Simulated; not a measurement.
# Mn2C2O6, PBE +U: a self-consistent calculation at fixed positions

Program: an electronic-structure code (development build), plane waves with its own PAW datasets. The cell is a known structure type with other elements put in, at an estimated volume. It was generated, and needn't be a real material.

## Input

Lengths are in Å, energies in eV and positions fractional. Keys for the starting density, mixing and convergence are left out.

```yaml
crystal:
  lattice:
    - [4.51956, 0.0, 0.0]
    - [-2.25978, 3.914055, 0.0]
    - [-2.25978, 1.304685, 4.452147]
  atoms:
    - { symbol: Mn, position: [0.0, 0.0, 0.0] }
    - { symbol: Mn, position: [0.5, 0.5, 0.5] }
    - { symbol: C, position: [0.25, 0.75, 0.75] }
    - { symbol: C, position: [0.75, 0.25, 0.25] }
    - { symbol: O, position: [0.528, 0.75, 0.75] }
    - { symbol: O, position: [0.25, 0.028, 0.75] }
    - { symbol: O, position: [0.972, 0.472, 0.75] }
    - { symbol: O, position: [0.472, 0.25, 0.25] }
    - { symbol: O, position: [0.75, 0.972, 0.25] }
    - { symbol: O, position: [0.028, 0.528, 0.25] }
kpoints:
  mp_grid: { grid: [5, 5, 4], shift: [0.0, 0.0, 0.0] }
magnetization:
  spin_polarized: true
scf:
  occupations: { method: cold, width: 0.0687 }
hamiltonian:
  pseudopotentials: { kind: paw }
  xc: pbe
  hubbard:
    projectors: all-electron-ortho-atomic
    sites: [{ species: Mn, l: d, u_eff: 6.83 }]
    double_counting: amf
basis:
  ecutwfc: 420
```

## Result

- Free energy: -11710.8909 eV per cell, -1171.0891 eV per atom (its zero depends on the PAW datasets)
- Energy extrapolated to zero smearing: -11710.8909 eV per cell
- Valence electrons: 74
- k-points at the start of the run: 51 (the crystal's symmetry wasn't imposed)
- Spin: collinear
- Total spin moment of the cell: about 0.0 μB

Electrons near each atom are the smooth valence density's integral over a sphere (radii in Å: Mn 1.40, C 1.06, O 0.95). The spheres may overlap, only waves up to 11 Å⁻¹ are summed, and the values aren't ionic charges. The spin moments are the program's own, from other spheres that don't overlap.

| Atom | Electrons | Spin moment, μB |
|---|---|---|
| Mn 1 | 15.19 | 0.75 |
| Mn 2 | 15.19 | -0.75 |
| C 3 | 6.35 | 0.00 |
| C 4 | 6.35 | 0.00 |
| O 5 | 6.12 | 0.00 |
| O 6 | 6.12 | 0.00 |
| O 7 | 6.12 | 0.00 |
| O 8 | 6.12 | 0.00 |
| O 9 | 6.12 | 0.00 |
| O 10 | 6.12 | 0.00 |

Long-wave Fourier components of the smooth valence density, as its integral over the cell times exp(-iG·r), in electrons:

| h k l | d, Å | Re | Im |
|---|---|---|---|
| 0 1 1 | 3.377 | 11.4 | 0.00 |
| 1 0 -1 | 3.377 | 11.4 | 0.00 |
| 1 -1 0 | 3.377 | 11.4 | 0.00 |
| 0 1 -1 | 2.540 | 27.1 | 0.00 |
| 1 0 1 | 2.540 | 27.1 | 0.00 |
| 1 -1 -2 | 2.540 | 27.1 | 0.00 |
| 1 1 0 | 2.260 | 10.4 | 0.00 |
| 1 -2 -1 | 2.260 | 10.4 | 0.00 |
| 2 -1 -1 | 2.260 | 10.4 | 0.00 |
| 0 0 2 | 2.226 | -6.85 | 0.00 |
| 1 1 1 | 2.015 | 14.3 | 0.00 |
| 1 1 -1 | 2.015 | -14.3 | 0.00 |
| 1 -2 0 | 2.015 | 14.3 | 0.00 |
| 1 -2 -2 | 2.015 | -14.3 | 0.00 |

This state isn't known to be the ground state.
